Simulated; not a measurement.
# As4Ge4, r2SCAN: a self-consistent calculation at fixed positions

Program: an electronic-structure code (development build), plane waves with its own PAW datasets. The cell is strained, with displaced atoms. It was generated, and needn't be a real material.

## Input

Lengths are in Å, energies in eV and positions fractional. Keys for the starting density, mixing and convergence are left out.

```yaml
crystal:
  lattice:
    - [-1.966082, 1.867761, 3.001254]
    - [5.560937, 1.863574, 2.789053]
    - [1.961896, 5.620407, -3.01483]
  atoms:
    - { symbol: As, position: [0.904222, 0.195953, 0.314383] }
    - { symbol: As, position: [0.387405, 0.662867, 0.279721] }
    - { symbol: As, position: [0.448738, 0.193067, 0.795695] }
    - { symbol: As, position: [0.947802, 0.677907, 0.768074] }
    - { symbol: Ge, position: [0.000844, 0.015769, 0.988945] }
    - { symbol: Ge, position: [0.482764, 0.481023, 0.011919] }
    - { symbol: Ge, position: [0.503188, 0.044785, 0.498765] }
    - { symbol: Ge, position: [0.953394, 0.477969, 0.463304] }
kpoints:
  mp_grid: { grid: [5, 3, 3], shift: [0.0, 0.5, 0.5] }
magnetization:
  spin_polarized: false
scf:
  occupations: { method: cold, width: 0.0115 }
  lower_state_search: "off"
hamiltonian:
  pseudopotentials: { kind: paw }
  xc: r2scan
basis:
  ecutwfc: 500
```

## Result

- Free energy: -36667.4789 eV per cell, -4583.4349 eV per atom (its zero depends on the PAW datasets)
- Energy extrapolated to zero smearing: -36667.4789 eV per cell
- Valence electrons: 116
- k-points at the start of the run: 23
- Spin: not polarised

Electrons near each atom are the smooth valence density's integral over a sphere (radii in Å: As 1.40, Ge 1.40). The spheres may overlap, only waves up to 11 Å⁻¹ are summed, and the values aren't ionic charges.

| Atom | Electrons |
|---|---|
| As 1 | 14.40 |
| As 2 | 14.15 |
| As 3 | 14.20 |
| As 4 | 13.89 |
| Ge 5 | 12.79 |
| Ge 6 | 12.87 |
| Ge 7 | 13.05 |
| Ge 8 | 13.05 |

Long-wave Fourier components of the smooth valence density, as the integral over the cell of the density times exp(-iG·r), in electrons:

| h k l | d, Å | Re | Im |
|---|---|---|---|
| 0 0 1 | 6.332 | -2.19 | -2.31 |
| 0 1 0 | 6.183 | -4.06 | -9.58 |
| 0 1 1 | 5.302 | -0.47 | 8.74 |
| 1 0 0 | 4.020 | 0.29 | 1.23 |
| 0 1 -1 | 3.874 | 0.88 | -2.46 |
| 1 0 -1 | 3.567 | -2.21 | -5.53 |
| 1 1 0 | 3.475 | 5.79 | 6.40 |
| 1 -1 0 | 3.275 | -5.75 | -3.72 |
| 1 -1 -1 | 3.254 | 0.79 | -10.0 |
| 0 1 2 | 3.247 | 12.6 | -8.56 |
| 1 0 1 | 3.244 | -3.71 | -6.31 |
| 0 2 1 | 3.186 | 3.20 | 0.42 |
| 0 0 2 | 3.166 | 2.72 | 23.8 |
| 1 1 1 | 3.155 | 5.31 | -20.4 |

This state isn't known to be the ground state.
